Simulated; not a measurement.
# LuTl, r2SCAN with spin-orbit coupling: a self-consistent calculation at fixed positions

Program: an electronic-structure code (development build), plane waves with its own PAW datasets. The cell is a known structure type with other elements put in, at an estimated volume. It was generated, and needn't be a real material.

## Input

Lengths are in Å, energies in eV and positions fractional. Keys for the starting density, mixing and convergence are left out.

```yaml
crystal:
  lattice:
    - [0.0, 3.021236, 3.021236]
    - [3.021236, 0.0, 3.021236]
    - [3.021236, 3.021236, 0.0]
  atoms:
    - { symbol: Lu, position: [0.0, 0.0, 0.0] }
    - { symbol: Tl, position: [0.25, 0.25, 0.25] }
kpoints:
  mp_grid: { grid: [5, 5, 5], shift: [0.0, 0.0, 0.0] }
magnetization:
  noncollinear: true
  spin_orbit: true
scf:
  occupations: { method: cold, width: 0.0208 }
hamiltonian:
  pseudopotentials: { kind: paw_fr }
  xc: r2scan
basis:
  ecutwfc: 500
```

## Result

- Free energy: -26142.2992 eV per cell, -13071.1496 eV per atom (its zero depends on the PAW datasets)
- Energy extrapolated to zero smearing: -26142.2992 eV per cell
- Valence electrons: 38
- k-points at the start of the run: 10
- Spin: spinor wavefunctions, with every site's spin moment under 0.01 μB

Electrons near each atom are the smooth valence density's integral over a sphere (radii in Å: Lu 1.40, Tl 1.40). The spheres may overlap, only waves up to 11 Å⁻¹ are summed, and the values aren't ionic charges.

| Atom | Electrons |
|---|---|
| Lu 1 | 23.16 |
| Tl 2 | 11.87 |

Long-wave Fourier components of the smooth valence density, as its integral over the cell times exp(-iG·r), in electrons:

| h k l | d, Å | Re | Im |
|---|---|---|---|
| 1 1 1 | 3.489 | 18.5 | 8.03 |
| 0 0 1 | 3.489 | 18.5 | -8.03 |
| 0 1 0 | 3.489 | 18.5 | -8.03 |
| 1 0 0 | 3.489 | 18.5 | -8.03 |
| 0 1 1 | 3.021 | 10.3 | 0.00 |
| 1 0 1 | 3.021 | 10.3 | 0.00 |
| 1 1 0 | 3.021 | 10.3 | 0.00 |
| 1 2 1 | 2.136 | 17.6 | 0.00 |
| 2 1 1 | 2.136 | 17.6 | 0.00 |
| 0 1 -1 | 2.136 | 17.6 | 0.00 |
| 1 0 -1 | 2.136 | 17.6 | 0.00 |
| 1 1 2 | 2.136 | 17.6 | 0.00 |
| 1 -1 0 | 2.136 | 17.6 | 0.00 |
| 0 2 1 | 1.822 | 11.3 | 3.01 |

This state isn't known to be the ground state.
